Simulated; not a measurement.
# Co2O2, a composed functional: a self-consistent calculation at fixed positions

Program: an electronic-structure code (development build), plane waves with its own PAW datasets. The cell is a known structure type with other elements put in, at an estimated volume. It was generated, and needn't be a real material.

## Input

Lengths are in Å, energies in eV and positions fractional. Keys for the starting density, mixing and convergence are left out.

```yaml
crystal:
  lattice:
    - [3.041379, 0.0, 0.0]
    - [-1.520689, 2.633912, 0.0]
    - [0.0, 0.0, 4.868538]
  atoms:
    - { symbol: Co, position: [0.3333, 0.6667, 0.0], spin: 3.0 }
    - { symbol: Co, position: [0.6666, 0.3333, 0.5], spin: -3.0 }
    - { symbol: O, position: [0.3333, 0.6667, 0.3821] }
    - { symbol: O, position: [0.6666, 0.3333, 0.8821] }
kpoints:
  mp_grid: { grid: [7, 7, 4], shift: [0, 0, 0] }
magnetization:
  spin_polarized: true
scf:
  occupations: { method: fermi_dirac }
hamiltonian:
  pseudopotentials: { kind: paw }
  xc: { exchange: pbesol, correlation: pbesol, exx: { coeff: 0.222 } }
basis:
  ecutwfc: 420
```

## Result

- Free energy: -11323.8063 eV per cell, -2830.9516 eV per atom (its zero depends on the PAW datasets)
- Energy extrapolated to zero smearing: -11323.8063 eV per cell
- Valence electrons: 46
- k-points at the start of the run: 60
- Spin: collinear
- Total spin moment of the cell: about 0.0 μB

Electrons near each atom are the smooth valence density's integral over a sphere (radii in Å: Co 1.39, O 0.95). The spheres may overlap, only waves up to 11 Å⁻¹ are summed, and the values aren't ionic charges. The spin moments are the program's own, from other spheres that don't overlap.

| Atom | Electrons | Spin moment, μB |
|---|---|---|
| Co 1 | 17.66 | 2.31 |
| Co 2 | 17.66 | -2.31 |
| O 3 | 5.91 | -0.12 |
| O 4 | 5.91 | 0.12 |

Long-wave Fourier components of the smooth valence density, as its integral over the cell times exp(-iG·r), in electrons:

| h k l | d, Å | Re | Im |
|---|---|---|---|
| 0 1 0 | 2.634 | -15.8 | 0.00 |
| 1 0 0 | 2.634 | -15.8 | 0.00 |
| 1 -1 0 | 2.634 | -15.8 | 0.00 |
| 0 0 2 | 2.434 | 22.9 | 7.71 |
| 0 1 1 | 2.317 | 4.27 | 14.0 |
| 0 1 -1 | 2.317 | -4.27 | 14.0 |
| 1 0 1 | 2.317 | -4.27 | -14.0 |
| 1 0 -1 | 2.317 | 4.28 | -14.0 |
| 1 -1 1 | 2.317 | 4.27 | 14.0 |
| 1 -1 -1 | 2.317 | -4.28 | 14.0 |
| 0 1 2 | 1.788 | -8.96 | -2.46 |
| 0 1 -2 | 1.788 | -8.96 | 2.46 |
| 1 0 2 | 1.788 | -8.97 | -2.47 |
| 1 0 -2 | 1.788 | -8.97 | 2.46 |

This state isn't known to be the ground state.
